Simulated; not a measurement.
# MnGe2, a composed functional: a self-consistent calculation at fixed positions

Program: an electronic-structure code (development build), plane waves with its own PAW datasets. The cell is a known structure type with other elements put in, at an estimated volume. It was generated, and needn't be a real material.

## Input

Lengths are in Å, energies in eV and positions fractional. Keys for the starting density, mixing and convergence are left out.

```yaml
crystal:
  lattice:
    - [2.85270533, 0.0, 0.0]
    - [0.0, 2.85270533, 0.0]
    - [0.0, 0.0, 5.38726414]
  atoms:
    - { symbol: Mn, position: [0.0, 0.0, 0.0], spin: 4.5 }
    - { symbol: Ge, position: [0.5, 0.5, 0.25] }
    - { symbol: Ge, position: [0.5, 0.5, 0.75] }
kpoints:
  mp_grid: { grid: [6, 6, 4], shift: [0, 0, 0] }
magnetization:
  spin_polarized: true
scf:
  occupations: { method: fermi_dirac, width: 0.0786 }
hamiltonian:
  pseudopotentials: { kind: paw }
  xc: { exchange: pbe, correlation: pbe, exx: { coeff: 0.258 } }
basis:
  ecutwfc: 420
```

## Result

- Free energy: -12488.4751 eV per cell, -4162.8250 eV per atom (its zero depends on the PAW datasets)
- Energy extrapolated to zero smearing: -12488.4739 eV per cell
- Valence electrons: 43
- k-points at the start of the run: 30
- Spin: collinear
- Total spin moment of the cell: about 2.6 μB

Electrons near each atom are the smooth valence density's integral over a sphere (radii in Å: Mn 1.40, Ge 1.40). The spheres may overlap, only waves up to 11 Å⁻¹ are summed, and the values aren't ionic charges. The spin moments are the program's own, from other spheres that don't overlap.

| Atom | Electrons | Spin moment, μB |
|---|---|---|
| Mn 1 | 15.26 | 2.80 |
| Ge 2 | 13.23 | -0.09 |
| Ge 3 | 13.23 | -0.09 |

Long-wave Fourier components of the smooth valence density, as its integral over the cell times exp(-iG·r), in electrons:

| h k l | d, Å | Re | Im |
|---|---|---|---|
| 0 0 1 | 5.387 | 13.2 | 0.00 |
| 0 1 0 | 2.853 | -8.66 | 0.00 |
| 1 0 0 | 2.853 | -8.66 | 0.00 |
| 0 0 2 | 2.694 | -8.25 | 0.00 |
| 0 1 1 | 2.521 | 9.25 | 0.00 |
| 0 1 -1 | 2.521 | 9.25 | 0.00 |
| 1 0 1 | 2.521 | 9.25 | 0.00 |
| 1 0 -1 | 2.521 | 9.25 | 0.00 |
| 1 1 0 | 2.017 | 22.2 | 0.00 |
| 1 -1 0 | 2.017 | 22.2 | 0.00 |
| 0 1 2 | 1.958 | 21.7 | 0.00 |
| 0 1 -2 | 1.958 | 21.7 | 0.00 |
| 1 0 2 | 1.958 | 21.7 | 0.00 |
| 1 0 -2 | 1.958 | 21.7 | 0.00 |

This state isn't known to be the ground state.
